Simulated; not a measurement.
# Si4Cu4Nb5, PBE: a self-consistent calculation at fixed positions

Program: an electronic-structure code (development build), plane waves with its own PAW datasets. The cell matches entry 1537323 of the Crystallography Open Database, at 1.014 times its volume per atom.

## Input

Lengths are in Å, energies in eV and positions fractional. Keys for the starting density, mixing and convergence are left out.

```yaml
crystal:
  lattice:
    - [0.0, 0.0, 3.616699]
    - [5.118467, -5.118467, 1.80835]
    - [5.118467, 5.118467, -1.80835]
  atoms:
    - { symbol: Si, position: [0.2481, 0.1923, 0.6885] }
    - { symbol: Si, position: [0.4404, 0.3115, 0.1923] }
    - { symbol: Si, position: [0.7519, 0.8077, 0.3115] }
    - { symbol: Si, position: [0.5596, 0.6885, 0.8077] }
    - { symbol: Cu, position: [0.39695, 0.68469, 0.47859] }
    - { symbol: Cu, position: [0.08164, 0.52141, 0.68469] }
    - { symbol: Cu, position: [0.60305, 0.31531, 0.52141] }
    - { symbol: Cu, position: [0.91836, 0.47859, 0.31531] }
    - { symbol: Nb, position: [0.12863, 0.06713, 0.32439] }
    - { symbol: Nb, position: [0.19576, 0.67561, 0.06713] }
    - { symbol: Nb, position: [0.87137, 0.93287, 0.67561] }
    - { symbol: Nb, position: [0.80424, 0.32439, 0.93287] }
    - { symbol: Nb, position: [0.5, 0.0, 0.0] }
kpoints:
  mp_grid: { grid: [5, 3, 3], shift: [0.5, 0.0, 0.0] }
magnetization:
  spin_polarized: false
scf:
  occupations: { method: fermi_dirac }
  lower_state_search: "off"
hamiltonian:
  pseudopotentials: { kind: paw }
  xc: pbe
basis:
  ecutwfc: 420
```

## Result

- Free energy: -51812.0078 eV per cell, -3985.5391 eV per atom (its zero depends on the PAW datasets)
- Energy extrapolated to zero smearing: -51811.9286 eV per cell
- Valence electrons: 157
- k-points at the start of the run: 23
- Spin: not polarised

Electrons near each atom are the smooth valence density's integral over a sphere (radii in Å: Si 1.40, Cu 1.40, Nb 1.40). The spheres may overlap, only waves up to 11 Å⁻¹ are summed, and the values aren't ionic charges.

| Atom | Electrons |
|---|---|
| Si 1 | 3.88 |
| Si 2 | 3.88 |
| Si 3 | 3.88 |
| Si 4 | 3.88 |
| Cu 5 | 18.98 |
| Cu 6 | 18.98 |
| Cu 7 | 18.98 |
| Cu 8 | 18.98 |
| Nb 9 | 11.35 |
| Nb 10 | 11.35 |
| Nb 11 | 11.35 |
| Nb 12 | 11.35 |
| Nb 13 | 11.44 |

Long-wave Fourier components of the smooth valence density, as its integral over the cell times exp(-iG·r), in electrons:

| h k l | d, Å | Re | Im |
|---|---|---|---|
| 0 0 1 | 7.239 | -28.2 | 0.00 |
| 0 1 0 | 7.239 | -28.2 | 0.00 |
| 0 1 1 | 5.119 | 19.2 | 0.00 |
| 0 1 -1 | 5.119 | 19.2 | 0.00 |
| 0 0 2 | 3.619 | 13.3 | 0.00 |
| 0 2 0 | 3.619 | 13.3 | 0.00 |
| 1 1 -1 | 3.410 | 7.60 | 0.00 |
| 1 0 0 | 3.410 | 7.60 | 0.00 |
| 1 0 -1 | 3.410 | 7.60 | 0.00 |
| 1 1 0 | 3.410 | 7.60 | 0.00 |
| 0 1 2 | 3.237 | 10.6 | 0.00 |
| 0 1 -2 | 3.237 | -2.98 | 0.00 |
| 0 2 1 | 3.237 | -2.98 | 0.00 |
| 0 2 -1 | 3.237 | 10.6 | 0.00 |

This state isn't known to be the ground state.
